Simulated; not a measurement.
# Te2OsSc6, a composed functional: a self-consistent calculation at fixed positions

Program: an electronic-structure code (development build), plane waves with its own PAW datasets. The cell matches entry 4344168 of the Crystallography Open Database, at 0.971 times its volume per atom.

## Input

Lengths are in Å, energies in eV and positions fractional. Keys for the starting density, mixing and convergence are left out.

```yaml
crystal:
  lattice:
    - [7.553506, 0.0, 0.0]
    - [-3.776753, 6.541532, 0.0]
    - [0.0, 0.0, 3.826766]
  atoms:
    - { symbol: Te, position: [0.3333, 0.6667, 0.0] }
    - { symbol: Te, position: [0.6667, 0.3333, 0.0] }
    - { symbol: Os, position: [0.0, 0.0, 0.5] }
    - { symbol: Sc, position: [0.6126, 0.0, 0.5] }
    - { symbol: Sc, position: [0.3874, 0.3874, 0.5] }
    - { symbol: Sc, position: [0.0, 0.6126, 0.5] }
    - { symbol: Sc, position: [0.2386, 0.0, 0.0] }
    - { symbol: Sc, position: [0.7614, 0.7614, 0.0] }
    - { symbol: Sc, position: [0.0, 0.2386, 0.0] }
kpoints:
  mp_grid: { grid: [3, 3, 5], shift: [0.0, 0.0, 0.0] }
magnetization:
  spin_polarized: false
scf:
  occupations: { method: cold, width: 0.1143 }
  lower_state_search: "off"
hamiltonian:
  pseudopotentials: { kind: paw }
  xc: { exchange: rpw86, correlation: lyp }
basis:
  ecutwfc: 420
```

## Result

- Free energy: -38446.1045 eV per cell, -4271.7894 eV per atom (its zero depends on the PAW datasets)
- Energy extrapolated to zero smearing: -38446.1017 eV per cell
- Valence electrons: 114
- k-points at the start of the run: 12
- Spin: not polarised

Electrons near each atom are the smooth valence density's integral over a sphere (radii in Å: Te 1.40, Os 1.40, Sc 1.40). The spheres may overlap, only waves up to 11 Å⁻¹ are summed, and the values aren't ionic charges.

| Atom | Electrons |
|---|---|
| Te 1 | 14.38 |
| Te 2 | 14.38 |
| Os 3 | 15.04 |
| Sc 4 | 9.62 |
| Sc 5 | 9.62 |
| Sc 6 | 9.62 |
| Sc 7 | 9.83 |
| Sc 8 | 9.83 |
| Sc 9 | 9.83 |

Long-wave Fourier components of the smooth valence density, as its integral over the cell times exp(-iG·r), in electrons:

| h k l | d, Å | Re | Im |
|---|---|---|---|
| 1 0 0 | 6.542 | 6.19 | 0.00 |
| 0 1 0 | 6.542 | 6.19 | 0.00 |
| 1 -1 0 | 6.542 | 6.17 | 0.00 |
| 0 0 1 | 3.827 | 11.2 | 0.00 |
| 1 1 0 | 3.777 | 16.8 | 3.25 |
| 2 -1 0 | 3.777 | 16.8 | -3.25 |
| 1 -2 0 | 3.777 | 16.8 | 3.25 |
| 0 1 1 | 3.303 | -8.78 | 0.00 |
| 0 1 -1 | 3.303 | -8.78 | 0.00 |
| 1 0 1 | 3.303 | -8.78 | 0.00 |
| 1 0 -1 | 3.303 | -8.78 | 0.00 |
| 1 -1 1 | 3.303 | -8.79 | 0.00 |
| 1 -1 -1 | 3.303 | -8.79 | 0.00 |
| 2 0 0 | 3.271 | 1.87 | 0.00 |

This state isn't known to be the ground state.
